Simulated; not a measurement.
# O12Ba4Mo2Co2, PBE +U: a self-consistent calculation at fixed positions

Program: an electronic-structure code (development build), plane waves with its own PAW datasets. The cell matches entry 4031513 of the Crystallography Open Database, at 1.039 times its volume per atom.

## Input

Lengths are in Å, energies in eV and positions fractional. Keys for the starting density, mixing and convergence are left out.

```yaml
crystal:
  lattice:
    - [4.09513755, 8.1902751, 4.09513755]
    - [4.09513755, 0.0, 4.09513755]
    - [-4.09513755, 0.0, 4.09513755]
  atoms:
    - { symbol: O, position: [0.0, 0.2614, 0.7386] }
    - { symbol: O, position: [0.5, 0.2614, 0.2386] }
    - { symbol: O, position: [0.2614, 0.7386, 0.0] }
    - { symbol: O, position: [0.7614, 0.7386, 0.5] }
    - { symbol: O, position: [0.0, 0.7386, 0.2614] }
    - { symbol: O, position: [0.5, 0.7386, 0.7614] }
    - { symbol: O, position: [0.2386, 0.2614, 0.5] }
    - { symbol: O, position: [0.7386, 0.2614, 0.0] }
    - { symbol: O, position: [0.0, 0.2614, 0.2614] }
    - { symbol: O, position: [0.5, 0.2614, 0.7614] }
    - { symbol: O, position: [0.0, 0.7386, 0.7386] }
    - { symbol: O, position: [0.5, 0.7386, 0.2386] }
    - { symbol: Ba, position: [0.25, 0.25, 0.0] }
    - { symbol: Ba, position: [0.75, 0.25, 0.5] }
    - { symbol: Ba, position: [0.25, 0.75, 0.5] }
    - { symbol: Ba, position: [0.75, 0.75, 0.0] }
    - { symbol: Mo, position: [0.0, 0.5, 0.5] }
    - { symbol: Mo, position: [0.5, 0.5, 0.0] }
    - { symbol: Co, position: [0.0, 0.0, 0.0] }
    - { symbol: Co, position: [0.5, 0.0, 0.5] }
kpoints:
  mp_grid: { grid: [3, 4, 3], shift: [0.5, 0.0, 0.5] }
magnetization:
  spin_polarized: true
scf:
  occupations: { method: gaussian, width: 0.0192 }
hamiltonian:
  pseudopotentials: { kind: paw }
  xc: pbe
  hubbard:
    projectors: all-electron-ortho-atomic
    sites:
      - { species: Co, l: d, u: 3.65, j: 0.85 }
      - { species: Mo, l: d, u: 3.97, j: 0.76 }
basis:
  ecutwfc: 420
```

## Result

- Free energy: -50777.6402 eV per cell, -2538.8820 eV per atom (its zero depends on the PAW datasets)
- Energy extrapolated to zero smearing: -50777.6402 eV per cell
- Valence electrons: 174
- k-points at the start of the run: 19 (the crystal's symmetry wasn't imposed)
- Spin: collinear
- Total spin moment of the cell: about 0.0 μB

Electrons near each atom are the smooth valence density's integral over a sphere (radii in Å: O 0.95, Ba 1.40, Mo 1.40, Co 1.39). The spheres may overlap, only waves up to 11 Å⁻¹ are summed, and the values aren't ionic charges. The spin moments are the program's own, from other spheres that don't overlap.

| Atom | Electrons | Spin moment, μB |
|---|---|---|
| O 1 | 5.69 | -0.03 |
| O 2 | 5.69 | 0.03 |
| O 3 | 5.69 | -0.03 |
| O 4 | 5.69 | 0.03 |
| O 5 | 5.69 | -0.03 |
| O 6 | 5.69 | 0.03 |
| O 7 | 5.69 | 0.03 |
| O 8 | 5.69 | -0.03 |
| O 9 | 5.69 | -0.03 |
| O 10 | 5.69 | 0.03 |
| O 11 | 5.69 | -0.03 |
| O 12 | 5.69 | 0.03 |
| Ba 13 | 7.38 | 0.00 |
| Ba 14 | 7.38 | 0.00 |
| Ba 15 | 7.38 | 0.00 |
| Ba 16 | 7.38 | 0.00 |
| Mo 17 | 13.43 | -0.01 |
| Mo 18 | 13.43 | 0.01 |
| Co 19 | 16.28 | -2.60 |
| Co 20 | 16.28 | 2.60 |

Long-wave Fourier components of the smooth valence density, as its integral over the cell times exp(-iG·r), in electrons:

| h k l | d, Å | Re | Im |
|---|---|---|---|
| 0 1 0 | 4.729 | 3.75 | 0.00 |
| 1 0 1 | 4.729 | 3.74 | 0.00 |
| 1 0 -1 | 4.729 | 3.74 | 0.00 |
| 2 1 0 | 4.729 | 3.75 | 0.00 |
| 1 1 -1 | 4.095 | 46.8 | 0.00 |
| 1 1 1 | 4.095 | 46.8 | 0.00 |
| 2 0 0 | 4.095 | 46.8 | 0.00 |
| 0 1 -1 | 3.663 | 0.02 | 0.00 |
| 0 1 1 | 3.663 | 0.02 | 0.00 |
| 2 1 1 | 3.663 | -0.02 | 0.00 |
| 2 1 -1 | 3.663 | -0.02 | 0.00 |
| 1 -1 0 | 3.344 | 0.03 | 0.00 |
| 3 1 0 | 3.344 | -0.03 | 0.00 |
| 0 0 2 | 2.896 | 34.2 | 0.00 |

This state isn't known to be the ground state.
